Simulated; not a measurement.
# Co2Se2, LDA: a self-consistent calculation at fixed positions

Program: an electronic-structure code (development build), plane waves with its own PAW datasets. The cell is a known structure type with other elements put in, at an estimated volume. It was generated, and needn't be a real material.

## Input

Lengths are in Å, energies in eV and positions fractional. Keys for the starting density, mixing and convergence are left out.

```yaml
crystal:
  lattice:
    - [1.933229, 3.348449, 0.0]
    - [-1.933229, 3.348449, 0.0]
    - [0.0, 0.0, 6.343711]
  atoms:
    - { symbol: Co, position: [0.33333, 0.33334, 0.0], spin: 2.24, spin_axis: [0.0, 0.0, 1.0] }
    - { symbol: Co, position: [0.66666, 0.66667, 0.5], spin: 2.24, spin_axis: [1.0, 0.0, 0.0] }
    - { symbol: Se, position: [0.33333, 0.33334, 0.385] }
    - { symbol: Se, position: [0.66666, 0.66667, 0.885] }
kpoints:
  mp_grid: { grid: [5, 5, 3], shift: [0.0, 0.0, 0.5] }
magnetization:
  noncollinear: true
  spin_orbit: false
scf:
  occupations: { method: fermi_dirac, width: 0.0338 }
hamiltonian:
  pseudopotentials: { kind: paw }
  xc: lda
basis:
  ecutwfc: 420
```

## Result

The moments were held by a constraint that the input above leaves out: spin_locking {"lock_directions": true}.

- Free energy: -20891.5705 eV per cell, -5222.8926 eV per atom (its zero depends on the PAW datasets)
- Energy extrapolated to zero smearing: -20891.5627 eV per cell
- Valence electrons: 66
- k-points at the start of the run: 10
- Spin: spinor wavefunctions
- Total spin moment of the cell: about (0.7, 0.0, 0.7) μB

Electrons near each atom are the smooth valence density's integral over a sphere (radii in Å: Co 1.39, Se 1.40). The spheres may overlap, only waves up to 11 Å⁻¹ are summed, and the values aren't ionic charges. The spin moments are the program's own, under a smooth weight round each atom that overlaps its neighbours', so an atom can show some of a neighbour's spin and they needn't add up to the total.

| Atom | Electrons | Spin moment (x, y, z), μB |
|---|---|---|
| Co 1 | 16.62 | -0.01, 0.00, 0.64 |
| Co 2 | 16.62 | 0.64, 0.00, -0.01 |
| Se 3 | 15.11 | 0.02, 0.00, 0.01 |
| Se 4 | 15.11 | 0.01, 0.00, 0.02 |

Long-wave Fourier components of the smooth valence density, as the integral over the cell of the density times exp(-iG·r), in electrons:

| h k l | d, Å | Re | Im |
|---|---|---|---|
| 0 1 0 | 3.348 | -24.8 | 0.00 |
| 1 0 0 | 3.348 | -24.8 | 0.00 |
| 1 1 0 | 3.348 | -24.8 | 0.00 |
| 0 0 2 | 3.172 | 28.6 | 22.3 |
| 0 1 1 | 2.961 | -12.3 | -7.66 |
| 0 1 -1 | 2.961 | 12.3 | -7.66 |
| 1 0 1 | 2.961 | -12.3 | -7.66 |
| 1 0 -1 | 2.961 | 12.3 | -7.66 |
| 1 1 1 | 2.961 | 12.3 | 7.66 |
| 1 1 -1 | 2.961 | -12.3 | 7.66 |
| 0 1 2 | 2.303 | -11.8 | -8.81 |
| 0 1 -2 | 2.303 | -11.8 | 8.81 |
| 1 0 2 | 2.303 | -11.8 | -8.81 |
| 1 0 -2 | 2.303 | -11.8 | 8.81 |
